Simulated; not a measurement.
# Na2Sn4As4, a composed functional: a self-consistent calculation at fixed positions

Program: an electronic-structure code (development build), plane waves with its own PAW datasets. The cell is strained, with displaced atoms. It was generated, and needn't be a real material.

## Input

Lengths are in Å, energies in eV and positions fractional. Keys for the starting density, mixing and convergence are left out.

```yaml
crystal:
  lattice:
    - [6.003521, 3.422854, 0.018236]
    - [-2.037038, 3.484973, -0.028403]
    - [2.054692, 1.096578, 9.219915]
  atoms:
    - { symbol: Na, position: [0.013486, 0.9897, 0.993545] }
    - { symbol: Na, position: [0.498204, 0.506722, 0.008988] }
    - { symbol: Sn, position: [0.300985, 0.453798, 0.629124] }
    - { symbol: Sn, position: [0.788634, 0.967995, 0.613319] }
    - { symbol: Sn, position: [0.193871, 0.950689, 0.398361] }
    - { symbol: Sn, position: [0.724297, 0.511518, 0.35689] }
    - { symbol: As, position: [0.069044, 0.56447, 0.226504] }
    - { symbol: As, position: [0.588859, 0.02464, 0.212869] }
    - { symbol: As, position: [0.402026, 0.976673, 0.758854] }
    - { symbol: As, position: [0.907546, 0.497883, 0.784749] }
kpoints:
  mp_grid: { grid: [3, 5, 2], shift: [0.5, 0.0, 0.5] }
magnetization:
  spin_polarized: false
scf:
  occupations: { method: fermi_dirac }
  lower_state_search: "off"
hamiltonian:
  pseudopotentials: { kind: paw }
  xc:
    exchange: { pbe: { weight: 1.0, kappa: 0.863, mu: 0.2779 } }
    correlation: pbe
basis:
  ecutwfc: 420
```

## Result

- Free energy: -46826.6192 eV per cell, -4682.6619 eV per atom (its zero depends on the PAW datasets)
- Energy extrapolated to zero smearing: -46826.5661 eV per cell
- Valence electrons: 134
- k-points at the start of the run: 15
- Spin: not polarised

Electrons near each atom are the smooth valence density's integral over a sphere (radii in Å: Na 1.40, Sn 1.40, As 1.40). The spheres may overlap, only waves up to 11 Å⁻¹ are summed, and the values aren't ionic charges.

| Atom | Electrons |
|---|---|
| Na 1 | 8.26 |
| Na 2 | 8.23 |
| Sn 3 | 12.32 |
| Sn 4 | 12.19 |
| Sn 5 | 12.20 |
| Sn 6 | 12.33 |
| As 7 | 14.20 |
| As 8 | 14.01 |
| As 9 | 14.18 |
| As 10 | 13.98 |

Long-wave Fourier components of the smooth valence density, as the integral over the cell of the density times exp(-iG·r), in electrons:

| h k l | d, Å | Re | Im |
|---|---|---|---|
| 0 0 1 | 9.213 | -11.0 | 0.03 |
| 1 0 0 | 6.696 | 2.43 | 1.21 |
| 1 0 1 | 6.193 | 4.37 | -0.03 |
| 1 0 -1 | 4.874 | -5.35 | 3.58 |
| 0 0 2 | 4.606 | -29.8 | -3.44 |
| 1 0 2 | 4.327 | 0.05 | 4.88 |
| 0 1 0 | 4.036 | 0.48 | 8.13 |
| 0 1 -1 | 3.716 | -7.10 | -3.01 |
| 0 1 1 | 3.678 | 1.33 | 0.55 |
| 1 -1 0 | 3.467 | -14.7 | -9.22 |
| 1 1 0 | 3.446 | -11.7 | 3.24 |
| 2 0 1 | 3.431 | -11.3 | -5.81 |
| 1 0 -2 | 3.421 | 2.08 | -11.0 |
| 1 -1 1 | 3.406 | -8.45 | 6.29 |

This state isn't known to be the ground state.
